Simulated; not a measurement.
# Cl6Ga2, r2SCAN: a self-consistent calculation at fixed positions

Program: an electronic-structure code (development build), plane waves with its own PAW datasets. The cell is a slab in vacuum. It was generated, and needn't be a real material.

## Input

Lengths are in Å, energies in eV and positions fractional. Keys for the starting density, mixing and convergence are left out.

```yaml
crystal:
  lattice:
    - [6.853702, 0.0, 0.0]
    - [3.444867, -5.9844, 0.0]
    - [0.0, 0.0, 21.2608082]
  atoms:
    - { symbol: Cl, position: [0.477266, 0.805601, 0.55159971] }
    - { symbol: Cl, position: [0.013536, 0.793151, 0.55903309] }
    - { symbol: Cl, position: [0.014178, 0.293393, 0.60020335] }
    - { symbol: Cl, position: [0.487594, 0.269484, 0.4982119] }
    - { symbol: Cl, position: [0.096146, 0.143596, 0.43531709] }
    - { symbol: Cl, position: [0.753848, 0.775755, 0.39979666] }
    - { symbol: Ga, position: [0.146385, 0.002441, 0.53221006] }
    - { symbol: Ga, position: [0.383131, 0.511029, 0.57558647] }
kpoints:
  mp_grid: { grid: [3, 3, 1], shift: [0.5, 0.0, 0.0] }
magnetization:
  spin_polarized: false
scf:
  occupations: { method: fermi_dirac }
  lower_state_search: "off"
hamiltonian:
  pseudopotentials: { kind: paw }
  xc: r2scan
efield:
  axis: 3
  dipole_correction: true
basis:
  ecutwfc: 500
```

## Result

- Free energy: -14086.8674 eV per cell, -1760.8584 eV per atom (its zero depends on the PAW datasets)
- Energy extrapolated to zero smearing: -14086.7154 eV per cell
- Valence electrons: 68
- k-points at the start of the run: 5
- Spin: not polarised

Electrons near each atom are the smooth valence density's integral over a sphere (radii in Å: Cl 1.28, Ga 1.40). The spheres may overlap, only waves up to 11 Å⁻¹ are summed, and the values aren't ionic charges.

| Atom | Electrons |
|---|---|
| Cl 1 | 6.36 |
| Cl 2 | 6.30 |
| Cl 3 | 6.22 |
| Cl 4 | 6.15 |
| Cl 5 | 6.16 |
| Cl 6 | 5.92 |
| Ga 7 | 12.65 |
| Ga 8 | 11.86 |

Long-wave Fourier components of the smooth valence density, as its integral over the cell times exp(-iG·r), in electrons:

| h k l | d, Å | Re | Im |
|---|---|---|---|
| 0 0 1 | 21.261 | -61.4 | 10.2 |
| 0 0 2 | 10.630 | 44.0 | -18.3 |
| 0 0 3 | 7.087 | -22.0 | 22.9 |
| 0 1 0 | 5.984 | 5.92 | 1.28 |
| 1 1 0 | 5.955 | 9.29 | -6.98 |
| 1 0 0 | 5.940 | 3.60 | -16.5 |
| 0 1 1 | 5.761 | -5.58 | -5.44 |
| 0 1 -1 | 5.761 | -7.32 | 3.67 |
| 1 1 1 | 5.735 | -9.34 | 13.9 |
| 1 1 -1 | 5.735 | -9.70 | -1.52 |
| 1 0 1 | 5.721 | 5.46 | 15.3 |
| 1 0 -1 | 5.721 | -10.8 | 16.6 |
| 0 0 4 | 5.315 | 2.17 | -23.5 |
| 0 1 2 | 5.215 | 7.87 | 7.00 |

This state isn't known to be the ground state.
